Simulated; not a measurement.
# C3N2Nb6, PBE +U: a self-consistent calculation at fixed positions

Program: an electronic-structure code (development build), plane waves with its own PAW datasets. The cell is a known structure type with other elements put in, at an estimated volume. It was generated, and needn't be a real material.

## Input

Lengths are in Å, energies in eV and positions fractional. Keys for the starting density, mixing and convergence are left out.

```yaml
crystal:
  lattice:
    - [1.662545, 2.879612, 0.0]
    - [-1.662545, 2.879612, 0.0]
    - [0.0, -1.919738, 13.660029]
  atoms:
    - { symbol: C, position: [0.8641, 0.8641, 0.5923] }
    - { symbol: "N", position: [0.2597, 0.2597, 0.7791] }
    - { symbol: Nb, position: [0.9137, 0.9137, 0.7411] }
    - { symbol: "N", position: [0.7406, 0.7406, 0.2218] }
    - { symbol: Nb, position: [0.3092, 0.3092, 0.9276] }
    - { symbol: Nb, position: [0.8069, 0.8069, 0.4207] }
    - { symbol: Nb, position: [0.085, 0.085, 0.255] }
    - { symbol: C, position: [0.0, 0.0, 0.0] }
    - { symbol: Nb, position: [0.1911, 0.1911, 0.5733] }
    - { symbol: C, position: [0.1351, 0.1351, 0.4053] }
    - { symbol: Nb, position: [0.691, 0.691, 0.073] }
kpoints:
  mp_grid: { grid: [6, 6, 2], shift: [0.0, 0.0, 0.5] }
magnetization:
  spin_polarized: false
scf:
  occupations: { method: cold, width: 0.0117 }
  lower_state_search: "off"
hamiltonian:
  pseudopotentials: { kind: paw }
  xc: pbe
  hubbard:
    projectors: all-electron-ortho-atomic
    sites: [{ species: Nb, l: d, u_eff: 3.07 }]
basis:
  ecutwfc: 420
```

## Result

- Free energy: -28813.8113 eV per cell, -2619.4374 eV per atom (its zero depends on the PAW datasets)
- Energy extrapolated to zero smearing: -28813.8112 eV per cell
- Valence electrons: 100
- k-points at the start of the run: 21
- Spin: not polarised

Electrons near each atom are the smooth valence density's integral over a sphere (radii in Å: C 1.06, N 1.02, Nb 1.40). The spheres may overlap, only waves up to 11 Å⁻¹ are summed, and the values aren't ionic charges.

| Atom | Electrons |
|---|---|
| C 1 | 4.55 |
| N 2 | 5.27 |
| Nb 3 | 12.14 |
| N 4 | 5.30 |
| Nb 5 | 11.92 |
| Nb 6 | 12.44 |
| Nb 7 | 12.21 |
| C 8 | 4.16 |
| Nb 9 | 12.42 |
| C 10 | 4.57 |
| Nb 11 | 11.92 |

Eigenvalues of the Hubbard occupation matrices (for one spin):

- Nb 3 4d: 0.36 0.36 0.41 0.41 0.47
- Nb 5 4d: 0.38 0.38 0.41 0.46 0.46
- Nb 6 4d: 0.34 0.42 0.42 0.47 0.47
- Nb 7 4d: 0.36 0.37 0.41 0.41 0.47
- Nb 9 4d: 0.36 0.41 0.42 0.46 0.46
- Nb 11 4d: 0.38 0.38 0.40 0.47 0.47

Long-wave Fourier components of the smooth valence density, as its integral over the cell times exp(-iG·r), in electrons:

| h k l | d, Å | Re | Im |
|---|---|---|---|
| 0 0 1 | 13.660 | -1.68 | -0.53 |
| 0 0 2 | 6.830 | 2.21 | -0.02 |
| 0 0 3 | 4.553 | 3.93 | -0.01 |
| 0 0 4 | 3.415 | 10.4 | 0.22 |
| 0 1 0 | 2.873 | 16.2 | 0.08 |
| 1 1 -1 | 2.873 | 16.2 | -0.08 |
| 1 0 0 | 2.873 | 16.2 | 0.08 |
| 0 1 -1 | 2.852 | -17.9 | 0.06 |
| 1 1 0 | 2.852 | -17.9 | -0.06 |
| 1 0 -1 | 2.852 | -17.9 | 0.06 |
| 0 1 1 | 2.772 | -0.35 | -0.16 |
| 1 1 -2 | 2.772 | -0.35 | 0.15 |
| 1 0 1 | 2.772 | -0.35 | -0.16 |
| 0 0 5 | 2.732 | 9.93 | 0.85 |

This state isn't known to be the ground state.
